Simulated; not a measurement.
# W2Al2B2AsICa2, a composed functional: a self-consistent calculation at fixed positions

Program: an electronic-structure code (development build), plane waves with its own PAW datasets. The cell is a stack of two films. It was generated, and needn't be a real material.

## Input

Lengths are in Å, energies in eV and positions fractional. Keys for the starting density, mixing and convergence are left out.

```yaml
crystal:
  lattice:
    - [4.387504, -0.046891, -0.000205]
    - [1.581784, 7.419152, 0.138961]
    - [-0.00032, 0.131474, 6.923923]
  atoms:
    - { symbol: W, position: [0.579091, 0.815136, 0.229408] }
    - { symbol: W, position: [0.947923, 0.422997, 0.095031] }
    - { symbol: Al, position: [0.024628, 0.999253, 0.178808] }
    - { symbol: Al, position: [0.515548, 0.1892, 0.139207] }
    - { symbol: B, position: [0.130967, 0.678095, 0.206924] }
    - { symbol: B, position: [0.415244, 0.543769, 0.101631] }
    - { symbol: As, position: [0.63326, 0.925235, 0.703733] }
    - { symbol: I, position: [0.464782, 0.458599, 0.474317] }
    - { symbol: Ca, position: [0.054281, 0.114206, 0.570949] }
    - { symbol: Ca, position: [0.26195, 0.727323, 0.891975] }
kpoints:
  mp_grid: { grid: [4, 3, 3], shift: [0.0, 0.0, 0.5] }
magnetization:
  spin_polarized: false
scf:
  occupations: { method: fermi_dirac, width: 0.0279 }
  lower_state_search: "off"
hamiltonian:
  pseudopotentials: { kind: paw }
  xc: { exchange: b88, correlation: lda }
basis:
  ecutwfc: 420
```

## Result

- Free energy: -38622.2120 eV per cell, -3862.2212 eV per atom (its zero depends on the PAW datasets)
- Energy extrapolated to zero smearing: -38622.2053 eV per cell
- Valence electrons: 92
- k-points at the start of the run: 19
- Spin: not polarised

Electrons near each atom are the smooth valence density's integral over a sphere (radii in Å: W 1.40, Al 1.40, B 1.15, As 1.40, I 1.40, Ca 1.40). The spheres may overlap, only waves up to 11 Å⁻¹ are summed, and the values aren't ionic charges.

| Atom | Electrons |
|---|---|
| W 1 | 12.32 |
| W 2 | 12.23 |
| Al 3 | 2.37 |
| Al 4 | 2.12 |
| B 5 | 3.05 |
| B 6 | 3.19 |
| As 7 | 14.10 |
| I 8 | 15.13 |
| Ca 9 | 8.52 |
| Ca 10 | 8.94 |

Long-wave Fourier components of the smooth valence density, as its integral over the cell times exp(-iG·r), in electrons:

| h k l | d, Å | Re | Im |
|---|---|---|---|
| 0 1 0 | 7.432 | -3.55 | 12.0 |
| 0 0 1 | 6.920 | -2.99 | -6.80 |
| 0 1 1 | 5.162 | -5.31 | 26.1 |
| 0 1 -1 | 4.972 | -4.03 | -6.73 |
| 1 0 0 | 4.301 | -14.3 | 2.04 |
| 1 1 0 | 4.090 | -0.43 | -5.06 |
| 0 2 0 | 3.716 | 11.4 | 17.8 |
| 1 0 -1 | 3.666 | 11.9 | -0.60 |
| 1 0 1 | 3.640 | 12.6 | -1.95 |
| 1 1 1 | 3.542 | -16.3 | -4.11 |
| 1 1 -1 | 3.501 | -1.47 | -7.27 |
| 0 0 2 | 3.460 | 0.02 | -15.8 |
| 1 -1 0 | 3.439 | 0.38 | 23.3 |
| 0 2 1 | 3.326 | -8.98 | 5.22 |

This state isn't known to be the ground state.
